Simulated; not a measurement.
# Cl6Si2, PBE: a self-consistent calculation at fixed positions

Program: an electronic-structure code (development build), plane waves with its own PAW datasets. The cell is a known structure type with other elements put in, then strained and with its atoms displaced. It was generated, and needn't be a real material.

## Input

Lengths are in Å, energies in eV and positions fractional. Keys for the starting density, mixing and convergence are left out.

```yaml
crystal:
  lattice:
    - [0.061643, 6.978497, -0.035937]
    - [6.066773, -3.435528, -0.052543]
    - [-1.801128, 3.502531, -5.717284]
  atoms:
    - { symbol: Cl, position: [0.726968, 0.995615, 0.999987] }
    - { symbol: Cl, position: [0.279131, 0.012378, 0.982008] }
    - { symbol: Cl, position: [0.297821, 0.193173, 0.571255] }
    - { symbol: Cl, position: [0.686723, 0.829076, 0.435291] }
    - { symbol: Cl, position: [0.172633, 0.542777, 0.193456] }
    - { symbol: Cl, position: [0.82591, 0.433902, 0.800807] }
    - { symbol: Si, position: [0.335874, 0.896318, 0.213953] }
    - { symbol: Si, position: [0.653557, 0.092324, 0.772684] }
kpoints:
  mp_grid: { grid: [3, 3, 3], shift: [0.5, 0.5, 0.0] }
magnetization:
  spin_polarized: false
scf:
  occupations: { method: methfessel_paxton, width: 0.0171 }
  lower_state_search: "off"
hamiltonian:
  pseudopotentials: { kind: paw }
  xc: pbe
basis:
  ecutwfc: 420
```

## Result

- Free energy: -7753.1788 eV per cell, -969.1473 eV per atom (its zero depends on the PAW datasets)
- Energy extrapolated to zero smearing: -7753.1787 eV per cell
- Valence electrons: 50
- k-points at the start of the run: 14
- Spin: not polarised

Electrons near each atom are the smooth valence density's integral over a sphere (radii in Å: Cl 1.28, Si 1.40). The spheres may overlap, only waves up to 11 Å⁻¹ are summed, and the values aren't ionic charges.

| Atom | Electrons |
|---|---|
| Cl 1 | 6.25 |
| Cl 2 | 6.27 |
| Cl 3 | 6.16 |
| Cl 4 | 6.18 |
| Cl 5 | 6.24 |
| Cl 6 | 6.24 |
| Si 7 | 3.39 |
| Si 8 | 3.69 |

Long-wave Fourier components of the smooth valence density, as its integral over the cell times exp(-iG·r), in electrons:

| h k l | d, Å | Re | Im |
|---|---|---|---|
| 0 1 0 | 5.826 | 9.64 | -1.37 |
| 0 0 1 | 5.720 | 5.53 | 0.92 |
| 1 0 0 | 5.690 | -3.33 | -0.47 |
| 1 -1 1 | 5.647 | -3.02 | -0.53 |
| 1 0 1 | 5.049 | -5.26 | -0.29 |
| 1 -1 0 | 4.956 | -5.63 | 1.43 |
| 0 1 -1 | 4.861 | -6.17 | -0.81 |
| 0 1 1 | 3.587 | 10.6 | 0.50 |
| 1 1 0 | 3.536 | -11.3 | 0.15 |
| 2 -1 1 | 3.489 | 11.2 | 0.73 |
| 1 -2 1 | 3.483 | -8.68 | -1.32 |
| 1 -1 2 | 3.468 | 9.72 | -0.11 |
| 1 0 -1 | 3.457 | 7.64 | 0.01 |
| 1 1 1 | 3.071 | 10.2 | 0.08 |

This state isn't known to be the ground state.
